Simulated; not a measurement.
# La2Ni4, HSE06: a self-consistent calculation at fixed positions

Program: an electronic-structure code (development build), plane waves with its own PAW datasets. The cell is a known structure type with other elements put in, then strained and with its atoms displaced. It was generated, and needn't be a real material.

## Input

Lengths are in Å, energies in eV and positions fractional. Keys for the starting density, mixing and convergence are left out.

```yaml
crystal:
  lattice:
    - [-0.07579, 3.882619, 3.857641]
    - [3.851807, -0.025156, 3.807008]
    - [3.84794, 3.828118, -0.021289]
  atoms:
    - { symbol: La, position: [0.986183, 0.034425, 0.968556] }
    - { symbol: La, position: [0.244284, 0.246081, 0.268327] }
    - { symbol: Ni, position: [0.637464, 0.602838, 0.58553] }
    - { symbol: Ni, position: [0.141006, 0.593721, 0.656079] }
    - { symbol: Ni, position: [0.575519, 0.65823, 0.14783] }
    - { symbol: Ni, position: [0.561226, 0.071359, 0.669727] }
kpoints:
  mp_grid: { grid: [2, 2, 2], shift: [0, 0, 0] }
magnetization:
  spin_polarized: false
scf:
  occupations: { method: gaussian, width: 0.2778 }
hamiltonian:
  pseudopotentials: { kind: paw }
  xc: hse06
basis:
  ecutwfc: 420
```

## Result

The hybrid ran on the mesh above. Its free energy and density were then corrected to a 4×4×4 mesh, by adding the change that a PBE run showed between the two meshes.

- Free energy: -35859.9353 eV per cell, -5976.6559 eV per atom (its zero depends on the PAW datasets)
- Valence electrons: 94
- k-points at the start of the run: 8
- Spin: not polarised

Electrons near each atom are the smooth valence density's integral over a sphere (radii in Å: La 1.40, Ni 1.38). The spheres may overlap, only waves up to 11 Å⁻¹ are summed, and the values aren't ionic charges.

| Atom | Electrons |
|---|---|
| La 1 | 8.26 |
| La 2 | 8.25 |
| Ni 3 | 17.55 |
| Ni 4 | 17.54 |
| Ni 5 | 17.58 |
| Ni 6 | 17.58 |

Long-wave Fourier components of the smooth valence density, as its integral over the cell times exp(-iG·r), in electrons:

| h k l | d, Å | Re | Im |
|---|---|---|---|
| 1 0 0 | 4.534 | -22.2 | 6.82 |
| 0 1 0 | 4.455 | -13.5 | 16.7 |
| 0 0 1 | 4.450 | -14.8 | 17.2 |
| 1 1 1 | 4.417 | -14.8 | -14.6 |
| 0 1 1 | 3.887 | 10.2 | 0.60 |
| 1 0 1 | 3.867 | 6.08 | 1.51 |
| 1 1 0 | 3.842 | -9.28 | -5.00 |
| 1 -1 0 | 2.770 | 5.14 | 7.71 |
| 1 0 -1 | 2.758 | 4.34 | -2.83 |
| 2 1 1 | 2.736 | 2.13 | 13.4 |
| 0 1 -1 | 2.716 | 7.53 | -3.97 |
| 1 1 2 | 2.714 | 7.73 | -5.67 |
| 1 2 1 | 2.708 | 11.2 | -17.4 |
| 1 -1 -1 | 2.367 | 6.54 | 29.1 |

This state isn't known to be the ground state.
